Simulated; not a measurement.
# OSnCa3, B3LYP: a self-consistent calculation at fixed positions

Program: an electronic-structure code (development build), plane waves with its own PAW datasets. The cell is a known structure type with other elements put in, at an estimated volume. It was generated, and needn't be a real material.

## Input

Lengths are in Å, energies in eV and positions fractional. Keys for the starting density, mixing and convergence are left out.

```yaml
crystal:
  lattice:
    - [4.816867, 0.0, 0.0]
    - [0.0, 4.816867, 0.0]
    - [0.0, 0.0, 4.816867]
  atoms:
    - { symbol: O, position: [0.5, 0.5, 0.5] }
    - { symbol: Sn, position: [0.0, 0.0, 0.0] }
    - { symbol: Ca, position: [0.0, 0.5, 0.5] }
    - { symbol: Ca, position: [0.5, 0.0, 0.5] }
    - { symbol: Ca, position: [0.5, 0.5, 0.0] }
kpoints:
  mp_grid: { grid: [2, 2, 2], shift: [0, 0, 0] }
magnetization:
  spin_polarized: false
scf:
  occupations: { method: fermi_dirac }
hamiltonian:
  pseudopotentials: { kind: paw }
  xc: b3lyp
basis:
  ecutwfc: 420
```

## Result

The hybrid ran on the mesh above. Its free energy and density were then corrected to a 4×4×4 mesh, by adding the change that a BLYP run showed between the two meshes.

- Free energy: -12082.7299 eV per cell, -2416.5460 eV per atom (its zero depends on the PAW datasets)
- Valence electrons: 50
- k-points at the start of the run: 4
- Spin: not polarised

Electrons near each atom are the smooth valence density's integral over a sphere (radii in Å: O 0.95, Sn 1.40, Ca 1.40). The spheres may overlap, only waves up to 11 Å⁻¹ are summed, and the values aren't ionic charges.

| Atom | Electrons |
|---|---|
| O 1 | 5.71 |
| Sn 2 | 12.46 |
| Ca 3 | 8.48 |
| Ca 4 | 8.48 |
| Ca 5 | 8.48 |

Long-wave Fourier components of the smooth valence density, as its integral over the cell times exp(-iG·r), in electrons:

| h k l | d, Å | Re | Im |
|---|---|---|---|
| 0 0 1 | 4.817 | -1.74 | 0.00 |
| 0 1 0 | 4.817 | -1.74 | 0.00 |
| 1 0 0 | 4.817 | -1.74 | 0.00 |
| 0 1 1 | 3.406 | 7.95 | 0.00 |
| 0 1 -1 | 3.406 | 7.95 | 0.00 |
| 1 0 1 | 3.406 | 7.95 | 0.00 |
| 1 0 -1 | 3.406 | 7.95 | 0.00 |
| 1 1 0 | 3.406 | 7.95 | 0.00 |
| 1 -1 0 | 3.406 | 7.95 | 0.00 |
| 1 1 1 | 2.781 | 19.0 | 0.00 |
| 1 1 -1 | 2.781 | 19.0 | 0.00 |
| 1 -1 1 | 2.781 | 19.0 | 0.00 |
| 1 -1 -1 | 2.781 | 19.0 | 0.00 |
| 0 0 2 | 2.408 | 23.9 | 0.00 |

This state isn't known to be the ground state.
